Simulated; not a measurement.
# Cs2Tb2Pd2Te6, PBE: a self-consistent calculation at fixed positions

Program: an electronic-structure code (development build), plane waves with its own PAW datasets. The cell is a known structure type with other elements put in, then strained and with its atoms displaced. It was generated, and needn't be a real material.

## Input

Lengths are in Å, energies in eV and positions fractional. Keys for the starting density, mixing and convergence are left out.

```yaml
crystal:
  lattice:
    - [4.36613, 0.025697, -0.088646]
    - [2.135111, -8.051044, -0.047418]
    - [0.232291, -0.004345, -11.835783]
  atoms:
    - { symbol: Cs, position: [0.802913, 0.535744, 0.251511] }
    - { symbol: Cs, position: [0.190425, 0.496479, 0.74727] }
    - { symbol: Tb, position: [0.021504, 0.008303, 0.515503] }
    - { symbol: Tb, position: [0.969769, 0.976355, 0.997738] }
    - { symbol: Pd, position: [0.378437, 0.090506, 0.275092] }
    - { symbol: Pd, position: [0.53741, 0.915582, 0.751709] }
    - { symbol: Te, position: [0.395036, 0.244928, 0.461675] }
    - { symbol: Te, position: [0.681169, 0.71379, 0.93214] }
    - { symbol: Te, position: [0.602572, 0.771968, 0.525756] }
    - { symbol: Te, position: [0.420039, 0.213942, 0.008292] }
    - { symbol: Te, position: [0.029459, 0.867253, 0.251375] }
    - { symbol: Te, position: [0.888746, 0.105816, 0.751367] }
kpoints:
  mp_grid: { grid: [4, 3, 2], shift: [0.5, 0.5, 0.5] }
magnetization:
  spin_polarized: false
scf:
  occupations: { method: fermi_dirac }
  lower_state_search: "off"
hamiltonian:
  pseudopotentials: { kind: paw }
  xc: pbe
basis:
  ecutwfc: 420
```

## Result

- Free energy: -87053.3336 eV per cell, -7254.4445 eV per atom (its zero depends on the PAW datasets)
- Energy extrapolated to zero smearing: -87052.5216 eV per cell
- Valence electrons: 188
- k-points at the start of the run: 12
- Spin: not polarised

Electrons near each atom are the smooth valence density's integral over a sphere (radii in Å: Cs 1.40, Tb 1.40, Pd 1.40, Te 1.40). The spheres may overlap, only waves up to 11 Å⁻¹ are summed, and the values aren't ionic charges.

| Atom | Electrons |
|---|---|
| Cs 1 | 6.71 |
| Cs 2 | 6.71 |
| Tb 3 | 16.96 |
| Tb 4 | 16.92 |
| Pd 5 | 17.12 |
| Pd 6 | 17.26 |
| Te 7 | 14.20 |
| Te 8 | 14.17 |
| Te 9 | 14.17 |
| Te 10 | 14.16 |
| Te 11 | 14.12 |
| Te 12 | 14.22 |

Long-wave Fourier components of the smooth valence density, as its integral over the cell times exp(-iG·r), in electrons:

| h k l | d, Å | Re | Im |
|---|---|---|---|
| 0 0 1 | 11.829 | -3.44 | 6.61 |
| 0 1 0 | 8.063 | 72.4 | 4.31 |
| 0 1 1 | 6.666 | -12.2 | 5.81 |
| 0 1 -1 | 6.659 | 4.13 | 0.84 |
| 0 0 2 | 5.914 | 8.70 | 13.9 |
| 0 1 2 | 4.771 | 1.58 | -5.39 |
| 0 1 -2 | 4.766 | -1.09 | -3.89 |
| 1 0 0 | 4.224 | -6.17 | 4.75 |
| 1 1 0 | 4.199 | -16.7 | 5.45 |
| 0 2 0 | 4.032 | 6.70 | -7.21 |
| 1 0 1 | 4.028 | -16.1 | 5.11 |
| 1 1 1 | 4.007 | 7.48 | 10.9 |
| 0 0 3 | 3.943 | 2.71 | 10.2 |
| 1 0 -1 | 3.931 | 25.5 | 15.3 |

This state isn't known to be the ground state.
